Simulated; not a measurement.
# K2H2Br2, a composed functional: a self-consistent calculation at fixed positions

Program: an electronic-structure code (development build), plane waves with its own PAW datasets. The cell is a known structure type with other elements put in, at an estimated volume. It was generated, and needn't be a real material.

## Input

Lengths are in Å, energies in eV and positions fractional. Keys for the starting density, mixing and convergence are left out.

```yaml
crystal:
  lattice:
    - [4.595479, 0.0, 0.0]
    - [0.0, 4.595479, 0.0]
    - [0.0, 0.0, 7.479233]
  atoms:
    - { symbol: K, position: [0.0, 0.5, 0.175] }
    - { symbol: K, position: [0.5, 0.0, 0.825] }
    - { symbol: H, position: [0.0, 0.0, 0.0] }
    - { symbol: H, position: [0.5, 0.5, 0.0] }
    - { symbol: Br, position: [0.0, 0.5, 0.67] }
    - { symbol: Br, position: [0.5, 0.0, 0.33] }
kpoints:
  mp_grid: { grid: [4, 4, 3], shift: [0.5, 0.5, 0.0] }
magnetization:
  spin_polarized: false
scf:
  occupations: { method: fermi_dirac }
  lower_state_search: "off"
hamiltonian:
  pseudopotentials: { kind: paw }
  xc: { exchange: { slater: 0.18, b88: 0.82 }, correlation: lda }
basis:
  ecutwfc: 420
```

## Result

- Free energy: -8754.4681 eV per cell, -1459.0780 eV per atom (its zero depends on the PAW datasets)
- Energy extrapolated to zero smearing: -8754.3430 eV per cell
- Valence electrons: 34
- k-points at the start of the run: 6
- Spin: not polarised

Electrons near each atom are the smooth valence density's integral over a sphere (radii in Å: K 1.40, H 0.66, Br 1.40). The spheres may overlap, only waves up to 11 Å⁻¹ are summed, and the values aren't ionic charges.

| Atom | Electrons |
|---|---|
| K 1 | 7.84 |
| K 2 | 7.84 |
| H 3 | 0.54 |
| H 4 | 0.54 |
| Br 5 | 5.96 |
| Br 6 | 5.96 |

Long-wave Fourier components of the smooth valence density, as its integral over the cell times exp(-iG·r), in electrons:

| h k l | d, Å | Re | Im |
|---|---|---|---|
| 0 0 1 | 7.479 | 3.20 | 0.00 |
| 0 1 1 | 3.915 | 0.00 | 3.54 |
| 0 1 -1 | 3.915 | 0.00 | -3.54 |
| 1 0 1 | 3.915 | 0.00 | -3.54 |
| 1 0 -1 | 3.915 | 0.00 | 3.54 |
| 0 0 2 | 3.740 | -9.74 | 0.00 |
| 1 1 0 | 3.249 | -15.9 | 0.00 |
| 1 -1 0 | 3.249 | -15.9 | 0.00 |
| 1 1 1 | 2.980 | -0.50 | 0.00 |
| 1 1 -1 | 2.980 | -0.50 | 0.00 |
| 1 -1 1 | 2.980 | -0.50 | 0.00 |
| 1 -1 -1 | 2.980 | -0.50 | 0.00 |
| 0 1 2 | 2.901 | 0.00 | 12.5 |
| 0 1 -2 | 2.901 | 0.00 | -12.5 |

This state isn't known to be the ground state.
